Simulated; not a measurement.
# Mn2Se2, PBE: a self-consistent calculation at fixed positions

Program: an electronic-structure code (development build), plane waves with its own PAW datasets. The cell is a known structure type with other elements put in, at an estimated volume, with no exact symmetry. It was generated, and needn't be a real material.

## Input

Lengths are in Å, energies in eV and positions fractional. Keys for the starting density, mixing and convergence are left out.

```yaml
crystal:
  lattice:
    - [-2.74287, -0.032751, 2.714359]
    - [2.781674, 0.081598, 2.753163]
    - [0.114348, 5.396537, 0.048847]
  atoms:
    - { symbol: Mn, position: [0.0123, 0.02821, 0.055147], spin: 3.95, spin_axis: [0.0, 0.0, 1.0] }
    - { symbol: Mn, position: [0.519251, 0.484091, 0.528716], spin: 3.95, spin_axis: [0.86603, 0.0, 0.5] }
    - { symbol: Se, position: [0.029712, 0.035808, 0.560875] }
    - { symbol: Se, position: [0.496126, 0.547497, 0.971228] }
kpoints:
  mp_grid: { grid: [5, 5, 4], shift: [0.0, 0.5, 0.0] }
magnetization:
  noncollinear: true
  spin_orbit: false
scf:
  occupations: { method: fermi_dirac, width: 0.038 }
hamiltonian:
  pseudopotentials: { kind: paw }
  xc: pbe
basis:
  ecutwfc: 420
```

## Result

The moments were held by a constraint that the input above leaves out: spin_locking {"lock_directions": true}.

- Free energy: -18736.6631 eV per cell, -4684.1658 eV per atom (its zero depends on the PAW datasets)
- Energy extrapolated to zero smearing: -18736.6589 eV per cell
- Valence electrons: 62
- k-points at the start of the run: 51
- Spin: spinor wavefunctions
- Total spin moment of the cell: about (4.1, 0.0, 7.1) μB

Electrons near each atom are the smooth valence density's integral over a sphere (radii in Å: Mn 1.40, Se 1.40). The spheres may overlap, only waves up to 11 Å⁻¹ are summed, and the values aren't ionic charges. The spin moments are the program's own, under a smooth weight round each atom that overlaps its neighbours', so an atom can show some of a neighbour's spin and they needn't add up to the total.

| Atom | Electrons | Spin moment (x, y, z), μB |
|---|---|---|
| Mn 1 | 13.85 | 0.00, 0.00, 4.03 |
| Mn 2 | 14.01 | 3.41, 0.00, 1.97 |
| Se 3 | 15.12 | 0.09, 0.00, 0.10 |
| Se 4 | 15.13 | 0.06, 0.00, 0.14 |

Long-wave Fourier components of the smooth valence density, as its integral over the cell times exp(-iG·r), in electrons:

| h k l | d, Å | Re | Im |
|---|---|---|---|
| 0 0 1 | 5.392 | 0.23 | 5.69 |
| 0 1 0 | 3.911 | 0.09 | -2.38 |
| 1 0 0 | 3.858 | -0.17 | -2.12 |
| 0 1 1 | 3.231 | -0.72 | 1.63 |
| 1 0 -1 | 3.163 | -1.37 | 3.05 |
| 1 0 1 | 3.113 | -0.69 | -3.75 |
| 0 1 -1 | 3.104 | -0.43 | 8.15 |
| 1 -1 0 | 2.760 | 39.3 | 2.46 |
| 1 1 0 | 2.733 | 38.3 | -9.48 |
| 0 0 2 | 2.696 | 33.2 | -13.0 |
| 1 -1 -1 | 2.500 | -0.15 | 1.73 |
| 1 1 1 | 2.455 | 1.38 | 2.55 |
| 1 1 -1 | 2.421 | -0.87 | -4.46 |
| 1 -1 1 | 2.417 | -0.17 | 8.95 |
